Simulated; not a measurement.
# Bi2Te2S, PBE: a self-consistent calculation at fixed positions

Program: an electronic-structure code (development build), plane waves with its own PAW datasets. The cell is strained, with displaced atoms. It was generated, and needn't be a real material.

## Input

Lengths are in Å, energies in eV and positions fractional. Keys for the starting density, mixing and convergence are left out.

```yaml
crystal:
  lattice:
    - [0.901255, -4.214844, -0.004381]
    - [0.907025, -2.013427, -3.704961]
    - [9.37911, 4.214787, -0.011686]
  atoms:
    - { symbol: Bi, position: [0.740674, 0.575114, 0.164809] }
    - { symbol: Bi, position: [0.207152, 0.408046, 0.817805] }
    - { symbol: Te, position: [0.606816, 0.175094, 0.361533] }
    - { symbol: Te, position: [0.471455, 0.761492, 0.641073] }
    - { symbol: S, position: [0.980664, 0.00353, 0.996156] }
kpoints:
  mp_grid: { grid: [5, 5, 2], shift: [0.5, 0.0, 0.5] }
magnetization:
  spin_polarized: false
scf:
  occupations: { method: fermi_dirac, width: 0.0572 }
  lower_state_search: "off"
hamiltonian:
  pseudopotentials: { kind: paw }
  xc: pbe
basis:
  ecutwfc: 420
```

## Result

- Free energy: -39656.2689 eV per cell, -7931.2538 eV per atom (its zero depends on the PAW datasets)
- Energy extrapolated to zero smearing: -39656.2688 eV per cell
- Valence electrons: 68
- k-points at the start of the run: 25
- Spin: not polarised

Electrons near each atom are the smooth valence density's integral over a sphere (radii in Å: Bi 1.40, Te 1.40, S 1.32). The spheres may overlap, only waves up to 11 Å⁻¹ are summed, and the values aren't ionic charges.

| Atom | Electrons |
|---|---|
| Bi 1 | 12.62 |
| Bi 2 | 12.66 |
| Te 3 | 14.01 |
| Te 4 | 14.05 |
| S 5 | 5.20 |

Long-wave Fourier components of the smooth valence density, as its integral over the cell times exp(-iG·r), in electrons:

| h k l | d, Å | Re | Im |
|---|---|---|---|
| 0 0 1 | 9.973 | -0.85 | 0.97 |
| 0 0 2 | 4.986 | -13.3 | -1.08 |
| 1 1 0 | 3.707 | -4.08 | -2.19 |
| 0 1 0 | 3.702 | -7.09 | 0.20 |
| 1 0 -1 | 3.702 | -6.55 | -2.70 |
| 1 1 -1 | 3.624 | -7.05 | 2.30 |
| 0 1 1 | 3.623 | -15.1 | -3.66 |
| 1 0 0 | 3.617 | -13.8 | 5.51 |
| 1 1 1 | 3.343 | 0.07 | -4.98 |
| 1 0 -2 | 3.340 | -0.65 | -3.30 |
| 0 1 -1 | 3.336 | -0.14 | 2.29 |
| 0 0 3 | 3.324 | 4.01 | -3.02 |
| 0 1 2 | 3.170 | 35.0 | 5.69 |
| 1 1 -2 | 3.168 | 37.8 | 1.34 |

This state isn't known to be the ground state.
